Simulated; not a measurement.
# N3Ca3B, PBE: a self-consistent calculation at fixed positions

Program: an electronic-structure code (development build), plane waves with its own PAW datasets. The cell is a slab in vacuum. It was generated, and needn't be a real material.

## Input

Lengths are in Å, energies in eV and positions fractional. Keys for the starting density, mixing and convergence are left out.

```yaml
crystal:
  lattice:
    - [3.451113, 0.0, 0.0]
    - [0.401657, 8.019065, 0.0]
    - [0.0, 0.0, 18.82749635]
  atoms:
    - { symbol: "N", position: [0.013237, 0.348722, 0.54790198] }
    - { symbol: "N", position: [0.003447, 0.673229, 0.54853264] }
    - { symbol: Ca, position: [0.485223, 0.288151, 0.45483751] }
    - { symbol: Ca, position: [0.508259, 0.726463, 0.45440499] }
    - { symbol: "N", position: [0.526002, 0.998462, 0.45146736] }
    - { symbol: Ca, position: [0.013749, 0.014955, 0.54735724] }
    - { symbol: B, position: [0.988127, 0.517895, 0.54687445] }
kpoints:
  mp_grid: { grid: [5, 3, 1], shift: [0.0, 0.0, 0.0] }
magnetization:
  spin_polarized: false
scf:
  occupations: { method: fermi_dirac }
  lower_state_search: "off"
hamiltonian:
  pseudopotentials: { kind: paw }
  xc: pbe
efield:
  axis: 3
  dipole_correction: true
  amplitude: -0.008
basis:
  ecutwfc: 420
```

## Result

- Free energy: -6760.3372 eV per cell, -965.7625 eV per atom (its zero depends on the PAW datasets)
- Energy extrapolated to zero smearing: -6760.2803 eV per cell
- Valence electrons: 48
- k-points at the start of the run: 8
- Spin: not polarised

Electrons near each atom are the smooth valence density's integral over a sphere (radii in Å: N 1.02, Ca 1.40, B 1.15). The spheres may overlap, only waves up to 11 Å⁻¹ are summed, and the values aren't ionic charges.

| Atom | Electrons |
|---|---|
| N 1 | 4.98 |
| N 2 | 5.13 |
| Ca 3 | 8.57 |
| Ca 4 | 8.64 |
| N 5 | 4.63 |
| Ca 6 | 8.46 |
| B 7 | 4.67 |

Long-wave Fourier components of the smooth valence density, as its integral over the cell times exp(-iG·r), in electrons:

| h k l | d, Å | Re | Im |
|---|---|---|---|
| 0 0 1 | 18.828 | -45.2 | -0.27 |
| 0 0 2 | 9.414 | 37.6 | 0.42 |
| 0 1 0 | 8.019 | 2.59 | 0.03 |
| 0 1 1 | 7.378 | -2.38 | -0.55 |
| 0 1 -1 | 7.378 | -2.57 | 0.52 |
| 0 0 3 | 6.276 | -26.8 | -0.49 |
| 0 1 2 | 6.104 | 1.93 | 0.94 |
| 0 1 -2 | 6.104 | 2.30 | -0.97 |
| 0 1 3 | 4.942 | -1.26 | -1.08 |
| 0 1 -3 | 4.942 | -1.76 | 1.20 |
| 0 0 4 | 4.707 | 14.9 | 0.60 |
| 0 1 4 | 4.059 | 0.46 | 0.94 |
| 0 1 -4 | 4.059 | 1.02 | -1.15 |
| 0 2 0 | 4.010 | -3.73 | 0.11 |

This state isn't known to be the ground state.
